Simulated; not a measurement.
# N3O6Zn3, a composed functional: a self-consistent calculation at fixed positions

Program: an electronic-structure code (development build), plane waves with its own PAW datasets. The cell is a known structure type with other elements put in, at an estimated volume. It was generated, and needn't be a real material.

## Input

Lengths are in Å, energies in eV and positions fractional. Keys for the starting density, mixing and convergence are left out.

```yaml
crystal:
  lattice:
    - [4.940664, 0.0, 0.0]
    - [-2.470332, 4.278744, 0.0]
    - [0.0, 0.0, 5.652468]
  atoms:
    - { symbol: "N", position: [0.347, 0.0, 0.3333] }
    - { symbol: "N", position: [0.0, 0.347, 0.66663] }
    - { symbol: "N", position: [0.653, 0.653, 0.99997] }
    - { symbol: O, position: [0.698, 0.118, 0.04] }
    - { symbol: O, position: [0.882, 0.58, 0.37333] }
    - { symbol: O, position: [0.42, 0.302, 0.70667] }
    - { symbol: O, position: [0.118, 0.698, 0.96] }
    - { symbol: O, position: [0.58, 0.882, 0.62667] }
    - { symbol: O, position: [0.302, 0.42, 0.29333] }
    - { symbol: Zn, position: [0.418, 0.0, 0.8333] }
    - { symbol: Zn, position: [0.0, 0.418, 0.16663] }
    - { symbol: Zn, position: [0.582, 0.582, 0.49997] }
kpoints:
  mp_grid: { grid: [4, 4, 3], shift: [0.0, 0.0, 0.0] }
magnetization:
  spin_polarized: false
scf:
  occupations: { method: fermi_dirac }
  lower_state_search: "off"
hamiltonian:
  pseudopotentials: { kind: paw }
  xc: { exchange: { rpbe: 0.45, slater: 0.55 }, correlation: lyp }
total_charge: -2
basis:
  ecutwfc: 420
```

## Result

- Free energy: -14216.3796 eV per cell, -1184.6983 eV per atom (its zero depends on the PAW datasets)
- Energy extrapolated to zero smearing: -14216.2398 eV per cell
- Valence electrons: 89
- k-points at the start of the run: 10
- Spin: not polarised

Electrons near each atom are the smooth valence density's integral over a sphere (radii in Å: N 1.02, O 0.95, Zn 1.40). The spheres may overlap, only waves up to 11 Å⁻¹ are summed, and the values aren't ionic charges.

| Atom | Electrons |
|---|---|
| N 1 | 4.24 |
| N 2 | 4.24 |
| N 3 | 4.24 |
| O 4 | 5.83 |
| O 5 | 5.84 |
| O 6 | 5.83 |
| O 7 | 5.83 |
| O 8 | 5.84 |
| O 9 | 5.83 |
| Zn 10 | 15.04 |
| Zn 11 | 15.04 |
| Zn 12 | 15.04 |

Long-wave Fourier components of the smooth valence density, as its integral over the cell times exp(-iG·r), in electrons:

| h k l | d, Å | Re | Im |
|---|---|---|---|
| 1 0 0 | 4.279 | -12.6 | 0.00 |
| 1 -1 0 | 4.279 | -12.6 | 0.00 |
| 0 1 0 | 4.279 | -12.6 | 0.00 |
| 0 1 1 | 3.412 | 7.75 | 13.4 |
| 0 1 -1 | 3.412 | 11.2 | -19.4 |
| 1 0 1 | 3.412 | 11.2 | -19.4 |
| 1 0 -1 | 3.412 | 7.76 | 13.4 |
| 1 -1 1 | 3.412 | -15.5 | 0.00 |
| 1 -1 -1 | 3.412 | -22.4 | 0.00 |
| 2 -1 0 | 2.470 | -18.8 | 7.86 |
| 1 1 0 | 2.470 | -18.8 | -7.86 |
| 1 -2 0 | 2.470 | -18.8 | -7.86 |
| 0 1 2 | 2.358 | -11.5 | 19.9 |
| 0 1 -2 | 2.358 | 4.25 | 7.37 |

This state isn't known to be the ground state.
